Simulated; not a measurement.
# Ga4Br4Te4, RPBE: a self-consistent calculation at fixed positions

Program: an electronic-structure code (development build), plane waves with its own PAW datasets. The cell is a known structure type with other elements put in, at an estimated volume, with no exact symmetry. It was generated, and needn't be a real material.

## Input

Lengths are in Å, energies in eV and positions fractional. Keys for the starting density, mixing and convergence are left out.

```yaml
crystal:
  lattice:
    - [6.0991896, 0.11572858, -0.00636302]
    - [0.28607758, 14.85717943, -0.35112346]
    - [-0.00443855, -0.09907977, 4.21750705]
  atoms:
    - { symbol: Ga, position: [0.008074, 0.323517, 0.01975] }
    - { symbol: Ga, position: [0.989282, 0.681491, 0.982974] }
    - { symbol: Ga, position: [0.541738, 0.183778, 0.542613] }
    - { symbol: Ga, position: [0.471687, 0.807295, 0.585013] }
    - { symbol: Br, position: [0.257524, 0.429427, 0.977725] }
    - { symbol: Br, position: [0.719149, 0.569837, 0.068111] }
    - { symbol: Br, position: [0.803311, 0.069884, 0.519496] }
    - { symbol: Br, position: [0.208103, 0.944234, 0.52773] }
    - { symbol: Te, position: [0.296314, 0.168901, 0.998542] }
    - { symbol: Te, position: [0.786887, 0.851518, 0.955143] }
    - { symbol: Te, position: [0.721203, 0.345487, 0.567709] }
    - { symbol: Te, position: [0.258818, 0.67707, 0.484577] }
kpoints:
  mp_grid: { grid: [3, 2, 4], shift: [0.5, 0.0, 0.5] }
magnetization:
  spin_polarized: false
scf:
  occupations: { method: fermi_dirac }
  lower_state_search: "off"
hamiltonian:
  pseudopotentials: { kind: paw }
  xc: rpbe
basis:
  ecutwfc: 420
```

## Result

- Free energy: -54272.8394 eV per cell, -4522.7366 eV per atom (its zero depends on the PAW datasets)
- Energy extrapolated to zero smearing: -54272.8386 eV per cell
- Valence electrons: 144
- k-points at the start of the run: 12
- Spin: not polarised

Electrons near each atom are the smooth valence density's integral over a sphere (radii in Å: Ga 1.40, Br 1.40, Te 1.40). The spheres may overlap, only waves up to 11 Å⁻¹ are summed, and the values aren't ionic charges.

| Atom | Electrons |
|---|---|
| Ga 1 | 12.02 |
| Ga 2 | 11.90 |
| Ga 3 | 12.18 |
| Ga 4 | 11.99 |
| Br 5 | 6.16 |
| Br 6 | 6.05 |
| Br 7 | 6.13 |
| Br 8 | 6.05 |
| Te 9 | 14.15 |
| Te 10 | 14.05 |
| Te 11 | 14.11 |
| Te 12 | 14.23 |

Long-wave Fourier components of the smooth valence density, as its integral over the cell times exp(-iG·r), in electrons:

| h k l | d, Å | Re | Im |
|---|---|---|---|
| 0 1 0 | 14.837 | 0.12 | -0.14 |
| 0 2 0 | 7.418 | -41.5 | 2.35 |
| 1 0 0 | 6.096 | -1.52 | 0.95 |
| 1 1 0 | 5.716 | -8.50 | 6.43 |
| 1 -1 0 | 5.564 | -16.3 | -6.09 |
| 0 3 0 | 4.946 | 2.68 | -3.77 |
| 1 2 0 | 4.800 | -19.8 | 10.1 |
| 1 -2 0 | 4.624 | 29.5 | -1.08 |
| 0 0 1 | 4.214 | 1.94 | 15.2 |
| 0 1 -1 | 4.105 | -6.81 | -6.84 |
| 0 1 1 | 4.004 | -8.79 | 3.32 |
| 1 3 0 | 3.914 | 32.1 | -0.79 |
| 1 -3 0 | 3.771 | 41.3 | -2.46 |
| 0 2 -1 | 3.740 | 10.6 | 10.0 |

This state isn't known to be the ground state.
